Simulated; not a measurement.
# BeIn3Co2Te2, r2SCAN +U: a self-consistent calculation at fixed positions

Program: an electronic-structure code (development build), plane waves with its own PAW datasets. The cell is a stack of two films. It was generated, and needn't be a real material.

## Input

Lengths are in Å, energies in eV and positions fractional. Keys for the starting density, mixing and convergence are left out.

```yaml
crystal:
  lattice:
    - [5.737885, 0.050533, 0.002497]
    - [-0.036156, -4.091112, -0.017901]
    - [0.003116, 0.031219, 7.156227]
  atoms:
    - { symbol: Be, position: [0.582673, 0.490987, 0.328592] }
    - { symbol: In, position: [0.344557, 0.012544, 0.092283] }
    - { symbol: In, position: [0.775975, 0.047535, 0.137673] }
    - { symbol: In, position: [0.06076, 0.51018, 0.346465] }
    - { symbol: Co, position: [0.241148, 0.814648, 0.561383] }
    - { symbol: Co, position: [0.75163, 0.857154, 0.567531] }
    - { symbol: Te, position: [0.528607, 0.29223, 0.726601] }
    - { symbol: Te, position: [0.034219, 0.751613, 0.835762] }
kpoints:
  mp_grid: { grid: [3, 5, 3], shift: [0.0, 0.0, 0.0] }
magnetization:
  spin_polarized: false
scf:
  occupations: { method: fermi_dirac }
  lower_state_search: "off"
hamiltonian:
  pseudopotentials: { kind: paw }
  xc: r2scan
  hubbard:
    projectors: all-electron-ortho-atomic
    sites: [{ species: Co, l: d, u_eff: 2.71 }]
basis:
  ecutwfc: 500
```

## Result

- Free energy: -41173.0873 eV per cell, -5146.6359 eV per atom (its zero depends on the PAW datasets)
- Energy extrapolated to zero smearing: -41173.0093 eV per cell
- Valence electrons: 107
- k-points at the start of the run: 23
- Spin: not polarised

Electrons near each atom are the smooth valence density's integral over a sphere (radii in Å: Be 1.31, In 1.40, Co 1.39, Te 1.40). The spheres may overlap, only waves up to 11 Å⁻¹ are summed, and the values aren't ionic charges.

| Atom | Electrons |
|---|---|
| Be 1 | 1.52 |
| In 2 | 11.57 |
| In 3 | 11.63 |
| In 4 | 11.64 |
| Co 5 | 16.87 |
| Co 6 | 16.58 |
| Te 7 | 14.10 |
| Te 8 | 14.28 |

Eigenvalues of the Hubbard occupation matrices (for one spin):

- Co 5 3d: 0.67 0.69 0.86 0.92 0.94
- Co 6 3d: 0.60 0.76 0.84 0.92 0.94

Long-wave Fourier components of the smooth valence density, as its integral over the cell times exp(-iG·r), in electrons:

| h k l | d, Å | Re | Im |
|---|---|---|---|
| 0 0 1 | 7.156 | -14.4 | 13.1 |
| 1 0 0 | 5.737 | 5.56 | -2.09 |
| 1 0 1 | 4.478 | -1.40 | -6.20 |
| 1 0 -1 | 4.475 | -1.34 | 5.99 |
| 0 1 0 | 4.090 | 19.6 | 21.9 |
| 0 0 2 | 3.578 | 2.13 | -21.2 |
| 0 1 -1 | 3.565 | 15.5 | -16.6 |
| 0 1 1 | 3.538 | -4.53 | -17.3 |
| 1 -1 0 | 3.359 | -15.2 | -14.7 |
| 1 1 0 | 3.303 | 0.51 | 27.0 |
| 1 -1 1 | 3.049 | 20.5 | 0.27 |
| 1 0 2 | 3.037 | 8.06 | 15.0 |
| 1 0 -2 | 3.035 | -6.02 | -23.5 |
| 1 -1 -1 | 3.032 | -19.5 | -14.6 |

This state isn't known to be the ground state.
